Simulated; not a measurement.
# SrCoO3, r2SCAN +U: a self-consistent calculation at fixed positions

Program: an electronic-structure code (development build), plane waves with its own PAW datasets. The cell is strained, with displaced atoms. It was generated, and needn't be a real material.

## Input

Lengths are in Å, energies in eV and positions fractional. Keys for the starting density, mixing and convergence are left out.

```yaml
crystal:
  lattice:
    - [3.756662, 0.010022, -0.032259]
    - [0.010022, 3.759379, 0.023241]
    - [-0.032259, 0.023241, 3.772355]
  atoms:
    - { symbol: Sr, position: [0.950134, 0.91685, 0.944188] }
    - { symbol: Co, position: [0.546656, 0.513182, 0.52071] }
    - { symbol: O, position: [0.562804, 0.44411, 0.959294] }
    - { symbol: O, position: [0.061441, 0.494858, 0.504924] }
    - { symbol: O, position: [0.563374, 0.967611, 0.435884] }
kpoints:
  mp_grid: { grid: [5, 5, 5], shift: [0.5, 0.0, 0.5] }
magnetization:
  spin_polarized: true
scf:
  occupations: { method: fermi_dirac, width: 0.143 }
hamiltonian:
  pseudopotentials: { kind: paw }
  xc: r2scan
  hubbard:
    projectors: all-electron-ortho-atomic
    sites: [{ species: Co, l: d, u_eff: 2.41 }]
basis:
  ecutwfc: 500
```

## Result

- Free energy: -10391.3433 eV per cell, -2078.2687 eV per atom (its zero depends on the PAW datasets)
- Energy extrapolated to zero smearing: -10391.3120 eV per cell
- Valence electrons: 45
- k-points at the start of the run: 63
- Spin: collinear
- Total spin moment of the cell: about 3.0 μB

Electrons near each atom are the smooth valence density's integral over a sphere (radii in Å: Sr 1.40, Co 1.39, O 0.95). The spheres may overlap, only waves up to 11 Å⁻¹ are summed, and the values aren't ionic charges. The spin moments are the program's own, from other spheres that don't overlap.

| Atom | Electrons | Spin moment, μB |
|---|---|---|
| Sr 1 | 8.34 | 0.01 |
| Co 2 | 18.43 | 2.23 |
| O 3 | 5.83 | 0.20 |
| O 4 | 5.76 | 0.04 |
| O 5 | 5.79 | 0.18 |

Eigenvalues of the Hubbard occupation matrices (spin up; spin down):

- Co 2 3d: 0.83 0.88 0.99 0.99 1.00; 0.24 0.28 0.38 0.41 0.98

Long-wave Fourier components of the smooth valence density, as the integral over the cell of the density times exp(-iG·r), in electrons:

| h k l | d, Å | Re | Im |
|---|---|---|---|
| 0 0 1 | 3.772 | -12.7 | 3.27 |
| 0 1 0 | 3.759 | -13.2 | 3.22 |
| 1 0 0 | 3.756 | -11.9 | 7.72 |
| 1 0 -1 | 2.685 | 11.2 | -1.00 |
| 0 1 1 | 2.679 | 11.2 | -4.19 |
| 1 1 0 | 2.664 | 9.56 | 0.78 |
| 1 -1 0 | 2.650 | 11.0 | -1.96 |
| 0 1 -1 | 2.646 | 11.4 | 1.92 |
| 1 0 1 | 2.639 | 9.80 | -0.05 |
| 1 -1 -1 | 2.190 | -0.91 | -7.82 |
| 1 1 -1 | 2.180 | 1.94 | -0.23 |
| 1 1 1 | 2.173 | 2.02 | 7.69 |
| 1 -1 1 | 2.147 | 2.48 | 0.05 |
| 0 0 2 | 1.886 | 17.4 | 2.14 |

This state isn't known to be the ground state.
